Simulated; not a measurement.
# Mg2In2, a composed functional: a self-consistent calculation at fixed positions

Program: an electronic-structure code (development build), plane waves with its own PAW datasets. The cell matches entry 1538230 of the Crystallography Open Database, at 0.971 times its volume per atom.

## Input

Lengths are in Å, energies in eV and positions fractional. Keys for the starting density, mixing and convergence are left out.

```yaml
crystal:
  lattice:
    - [4.535419, 0.0, 0.0]
    - [0.0, 4.535419, 0.0]
    - [0.0, 0.0, 4.349249]
  atoms:
    - { symbol: Mg, position: [0.0, 0.5, 0.5] }
    - { symbol: Mg, position: [0.5, 0.0, 0.5] }
    - { symbol: In, position: [0.0, 0.0, 0.0] }
    - { symbol: In, position: [0.5, 0.5, 0.0] }
kpoints:
  mp_grid: { grid: [2, 2, 3], shift: [0, 0, 0] }
magnetization:
  spin_polarized: false
scf:
  occupations: { method: fermi_dirac }
hamiltonian:
  pseudopotentials: { kind: paw }
  xc:
    exchange: pbe
    correlation: pbe
    exx: { coeff: 0.133, omega: 0.14 }
basis:
  ecutwfc: 420
```

## Result

The hybrid ran on the mesh above. Its free energy and density were then corrected to a 4×4×4 mesh, by adding the change that a PBE run showed between the two meshes.

- Free energy: -15048.0277 eV per cell, -3762.0069 eV per atom (its zero depends on the PAW datasets)
- Valence electrons: 46
- k-points at the start of the run: 6
- Spin: not polarised

Electrons near each atom are the smooth valence density's integral over a sphere (radii in Å: Mg 1.40, In 1.40). The spheres may overlap, only waves up to 11 Å⁻¹ are summed, and the values aren't ionic charges.

| Atom | Electrons |
|---|---|
| Mg 1 | 8.88 |
| Mg 2 | 8.88 |
| In 3 | 11.50 |
| In 4 | 11.50 |

Long-wave Fourier components of the smooth valence density, as its integral over the cell times exp(-iG·r), in electrons:

| h k l | d, Å | Re | Im |
|---|---|---|---|
| 0 0 1 | 4.349 | 3.20 | 0.00 |
| 1 1 0 | 3.207 | 1.52 | 0.00 |
| 1 -1 0 | 3.207 | 1.52 | 0.00 |
| 1 1 1 | 2.581 | 26.1 | 0.00 |
| 1 1 -1 | 2.581 | 26.1 | 0.00 |
| 1 -1 1 | 2.581 | 26.1 | 0.00 |
| 1 -1 -1 | 2.581 | 26.1 | 0.00 |
| 0 2 0 | 2.268 | 23.5 | 0.00 |
| 2 0 0 | 2.268 | 23.5 | 0.00 |
| 0 0 2 | 2.175 | 22.6 | 0.00 |
| 0 2 1 | 2.011 | -2.05 | 0.00 |
| 0 2 -1 | 2.011 | -2.05 | 0.00 |
| 2 0 1 | 2.011 | -2.05 | 0.00 |
| 2 0 -1 | 2.011 | -2.05 | 0.00 |

This state isn't known to be the ground state.
